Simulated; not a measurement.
# MoNb, a composed functional: a self-consistent calculation at fixed positions

Program: an electronic-structure code (development build), plane waves with its own PAW datasets. The system is an isolated atom, molecule or cluster in a periodic box.

## Input

Lengths are in Å, energies in eV and positions fractional. Keys for the starting density, mixing and convergence are left out.

```yaml
crystal:
  lattice:
    - [13.494744, 0.0, 0.0]
    - [0.0, 11.650084, 0.0]
    - [0.0, 0.0, 12.665977]
  atoms:
    - { symbol: Mo, position: [0.638751377, 0.58929477, 0.398676869], spin: 6.0 }
    - { symbol: Nb, position: [0.361248623, 0.41070523, 0.601323131], spin: 5.0 }
kpoints:
  mp_grid: { grid: [1, 1, 1], shift: [0.0, 0.0, 0.0] }
magnetization:
  spin_polarized: true
scf:
  occupations: { method: fermi_dirac }
hamiltonian:
  pseudopotentials: { kind: paw }
  xc: { exchange: rpw86, correlation: lyp }
basis:
  ecutwfc: 420
```

## Result

- Free energy: -9573.6912 eV per cell, -4786.8456 eV per atom (its zero depends on the PAW datasets)
- Energy extrapolated to zero smearing: -9573.5725 eV per cell
- Valence electrons: 27
- k-points at the start of the run: 1
- Spin: collinear
- Total spin moment of the cell: about 1.7 μB

Electrons near each atom are the smooth valence density's integral over a sphere (radii in Å: Mo 1.40, Nb 1.40). The spheres may overlap, only waves up to 11 Å⁻¹ are summed, and the values aren't ionic charges. The spin moments are the program's own, from other spheres that don't overlap.

| Atom | Electrons | Spin moment, μB |
|---|---|---|
| Mo 1 | 12.18 | 5.46 |
| Nb 2 | 10.94 | -3.81 |

Long-wave Fourier components of the smooth valence density, as its integral over the cell times exp(-iG·r), in electrons:

| h k l | d, Å | Re | Im |
|---|---|---|---|
| 1 0 0 | 13.495 | -16.7 | 0.79 |
| 0 0 1 | 12.666 | -20.8 | -0.61 |
| 0 1 0 | 11.650 | -21.7 | 0.55 |
| 1 0 1 | 9.235 | 24.2 | -0.25 |
| 1 0 -1 | 9.235 | 1.60 | -1.05 |
| 1 1 0 | 8.819 | 3.44 | -1.05 |
| 1 -1 0 | 8.819 | 23.5 | -0.33 |
| 0 1 1 | 8.575 | 24.5 | 0.08 |
| 0 1 -1 | 8.575 | 8.98 | -0.99 |
| 1 1 1 | 7.237 | -16.6 | 0.77 |
| 1 1 -1 | 7.237 | 11.3 | 0.95 |
| 1 -1 1 | 7.237 | -22.4 | -0.35 |
| 1 -1 -1 | 7.237 | -13.8 | 0.88 |
| 2 0 0 | 6.747 | -3.94 | -1.08 |

This state isn't known to be the ground state.
